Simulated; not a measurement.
# RbZn4N3, HSE06: a self-consistent calculation at fixed positions

Program: an electronic-structure code (development build), plane waves with its own PAW datasets. The cell is a known structure type with other elements put in, then strained and with its atoms displaced. It was generated, and needn't be a real material.

## Input

Lengths are in Å, energies in eV and positions fractional. Keys for the starting density, mixing and convergence are left out.

```yaml
crystal:
  lattice:
    - [3.756367, 0.014361, -0.053136]
    - [0.014361, 3.741732, -0.021116]
    - [-0.131803, -0.052378, 9.621078]
  atoms:
    - { symbol: Rb, position: [0.986184, 0.981132, 0.505009] }
    - { symbol: Zn, position: [0.980261, 0.538014, 0.144674] }
    - { symbol: Zn, position: [0.473499, 0.981389, 0.162611] }
    - { symbol: Zn, position: [0.989756, 0.521281, 0.836542] }
    - { symbol: Zn, position: [0.503164, 0.047047, 0.852709] }
    - { symbol: "N", position: [0.555293, 0.501378, 0.286422] }
    - { symbol: "N", position: [0.475483, 0.504168, 0.726229] }
    - { symbol: "N", position: [0.977015, 0.996273, 0.985509] }
kpoints:
  mp_grid: { grid: [4, 4, 1], shift: [0, 0, 0] }
magnetization:
  spin_polarized: false
scf:
  occupations: { method: gaussian, width: 0.0462 }
hamiltonian:
  pseudopotentials: { kind: paw }
  xc: hse06
basis:
  ecutwfc: 420
```

## Result

The hybrid ran on the mesh above. Its free energy and density were then corrected to a 5×5×2 mesh, by adding the change that a PBE run showed between the two meshes.

- Free energy: -17694.0151 eV per cell, -2211.7519 eV per atom (its zero depends on the PAW datasets)
- Valence electrons: 72
- k-points at the start of the run: 10
- Spin: not polarised

Electrons near each atom are the smooth valence density's integral over a sphere (radii in Å: Rb 1.40, Zn 1.40, N 1.02). The spheres may overlap, only waves up to 11 Å⁻¹ are summed, and the values aren't ionic charges.

| Atom | Electrons |
|---|---|
| Rb 1 | 7.47 |
| Zn 2 | 11.25 |
| Zn 3 | 11.21 |
| Zn 4 | 11.38 |
| Zn 5 | 11.38 |
| N 6 | 4.54 |
| N 7 | 4.63 |
| N 8 | 4.63 |

Long-wave Fourier components of the smooth valence density, as its integral over the cell times exp(-iG·r), in electrons:

| h k l | d, Å | Re | Im |
|---|---|---|---|
| 0 0 1 | 9.618 | 20.7 | 0.94 |
| 0 0 2 | 4.809 | -12.3 | 0.93 |
| 1 0 0 | 3.755 | 1.39 | 2.17 |
| 0 1 0 | 3.741 | 0.95 | 2.70 |
| 1 0 -1 | 3.531 | -0.42 | -1.01 |
| 0 1 -1 | 3.500 | -3.34 | 1.46 |
| 0 1 1 | 3.474 | 3.86 | -0.66 |
| 1 0 1 | 3.466 | 1.18 | 1.46 |
| 0 0 3 | 3.206 | -30.5 | 0.41 |
| 1 0 -2 | 3.000 | 15.5 | 1.80 |
| 0 1 -2 | 2.969 | 9.44 | -1.02 |
| 0 1 2 | 2.938 | 17.6 | 0.37 |
| 1 0 2 | 2.921 | 11.9 | -1.00 |
| 1 1 0 | 2.660 | -18.4 | 2.26 |

This state isn't known to be the ground state.
